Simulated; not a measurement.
# Ir2O4Ba2, PBE: a self-consistent calculation at fixed positions

Program: an electronic-structure code (development build), plane waves with its own PAW datasets. The cell is a known structure type with other elements put in, then strained and with its atoms displaced. It was generated, and needn't be a real material.

## Input

Lengths are in Å, energies in eV and positions fractional. Keys for the starting density, mixing and convergence are left out.

```yaml
crystal:
  lattice:
    - [2.998706, 4.716742, 0.085409]
    - [2.865079, -4.633516, -0.038595]
    - [-0.038644, -0.063754, -4.846489]
  atoms:
    - { symbol: Ir, position: [0.005629, 4.4e-05, 0.999763] }
    - { symbol: Ir, position: [0.984977, 0.992291, 0.503749] }
    - { symbol: O, position: [0.329591, 0.159865, 0.763456] }
    - { symbol: O, position: [0.663295, 0.825644, 0.239698] }
    - { symbol: O, position: [0.170102, 0.333395, 0.250398] }
    - { symbol: O, position: [0.830072, 0.656266, 0.753396] }
    - { symbol: Ba, position: [0.346386, 0.659452, 0.745988] }
    - { symbol: Ba, position: [0.643363, 0.339497, 0.252806] }
kpoints:
  mp_grid: { grid: [4, 4, 4], shift: [0.5, 0.0, 0.0] }
magnetization:
  spin_polarized: false
scf:
  occupations: { method: fermi_dirac }
  lower_state_search: "off"
hamiltonian:
  pseudopotentials: { kind: paw }
  xc: pbe
basis:
  ecutwfc: 420
```

## Result

- Free energy: -38041.4738 eV per cell, -4755.1842 eV per atom (its zero depends on the PAW datasets)
- Energy extrapolated to zero smearing: -38041.4465 eV per cell
- Valence electrons: 78
- k-points at the start of the run: 32
- Spin: not polarised

Electrons near each atom are the smooth valence density's integral over a sphere (radii in Å: Ir 1.40, O 0.95, Ba 1.40). The spheres may overlap, only waves up to 11 Å⁻¹ are summed, and the values aren't ionic charges.

| Atom | Electrons |
|---|---|
| Ir 1 | 16.48 |
| Ir 2 | 16.44 |
| O 3 | 5.67 |
| O 4 | 5.67 |
| O 5 | 5.66 |
| O 6 | 5.67 |
| Ba 7 | 7.40 |
| Ba 8 | 7.41 |

Long-wave Fourier components of the smooth valence density, as its integral over the cell times exp(-iG·r), in electrons:

| h k l | d, Å | Re | Im |
|---|---|---|---|
| 1 0 0 | 5.030 | 19.6 | 0.45 |
| 0 1 0 | 4.904 | 20.1 | 0.69 |
| 0 0 1 | 4.845 | 0.65 | 0.33 |
| 1 -1 0 | 4.673 | 32.9 | -0.28 |
| 1 0 -1 | 3.538 | -7.14 | -2.15 |
| 0 1 1 | 3.448 | -6.63 | -0.15 |
| 0 1 -1 | 3.445 | 7.48 | -0.91 |
| 1 0 1 | 3.443 | 6.51 | -0.70 |
| 1 -1 -1 | 3.408 | -8.10 | -0.70 |
| 1 -1 1 | 3.320 | 9.08 | -1.50 |
| 1 1 0 | 2.931 | 8.38 | 0.40 |
| 2 -1 0 | 2.783 | 23.5 | 0.70 |
| 1 -2 0 | 2.719 | 23.0 | -0.21 |
| 1 1 -1 | 2.525 | -1.44 | -1.76 |

This state isn't known to be the ground state.
